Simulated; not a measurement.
# CO2, r2SCAN: a self-consistent calculation at fixed positions

Program: an electronic-structure code (development build), plane waves with its own PAW datasets. The system is an isolated atom, molecule or cluster in a periodic box.

## Input

Lengths are in Å, energies in eV and positions fractional. Keys for the starting density, mixing and convergence are left out.

```yaml
crystal:
  lattice:
    - [9.842143, 0.0, 0.0]
    - [0.0, 11.600064, 0.0]
    - [0.0, 0.0, 9.808348]
  atoms:
    - { symbol: C, position: [0.49515314, 0.49582012, 0.54041632], spin: 0.667 }
    - { symbol: O, position: [0.461937859, 0.409594972, 0.45958368], spin: 0.667 }
    - { symbol: O, position: [0.538062141, 0.590405028, 0.48947831], spin: 0.667 }
kpoints:
  mp_grid: { grid: [1, 1, 1], shift: [0.0, 0.0, 0.0] }
magnetization:
  spin_polarized: true
scf:
  occupations: { method: cold, width: 0.017 }
hamiltonian:
  pseudopotentials: { kind: paw }
  xc: r2scan
basis:
  ecutwfc: 500
```

## Result

- Free energy: -1383.8483 eV per cell, -461.2828 eV per atom (its zero depends on the PAW datasets)
- Energy extrapolated to zero smearing: -1383.8483 eV per cell
- Valence electrons: 16
- k-points at the start of the run: 1
- Spin: collinear
- Total spin moment of the cell: about 0.0 μB

Electrons near each atom are the smooth valence density's integral over a sphere (radii in Å: C 1.06, O 0.95). The spheres may overlap, only waves up to 11 Å⁻¹ are summed, and the values aren't ionic charges. The spin moments are the program's own, from other spheres that don't overlap.

| Atom | Electrons | Spin moment, μB |
|---|---|---|
| C 1 | 4.79 | 0.00 |
| O 2 | 5.69 | 0.12 |
| O 3 | 5.75 | -0.11 |

Long-wave Fourier components of the smooth valence density, as its integral over the cell times exp(-iG·r), in electrons:

| h k l | d, Å | Re | Im |
|---|---|---|---|
| 0 1 0 | 11.600 | -13.6 | -0.10 |
| 1 0 0 | 9.842 | -15.0 | -0.11 |
| 0 0 1 | 9.808 | -15.1 | -1.03 |
| 1 1 0 | 7.505 | 11.3 | 0.19 |
| 1 -1 0 | 7.505 | 14.3 | 0.01 |
| 0 1 1 | 7.490 | 12.3 | 0.74 |
| 0 1 -1 | 7.490 | 13.4 | -0.74 |
| 1 0 1 | 6.947 | 13.9 | 1.02 |
| 1 0 -1 | 6.947 | 14.4 | -0.90 |
| 1 1 1 | 5.960 | -9.89 | -0.54 |
| 1 1 -1 | 5.960 | -11.3 | 0.41 |
| 1 -1 1 | 5.960 | -13.8 | -0.96 |
| 1 -1 -1 | 5.960 | -13.2 | 0.84 |
| 0 2 0 | 5.800 | 7.68 | 0.17 |

This state isn't known to be the ground state.
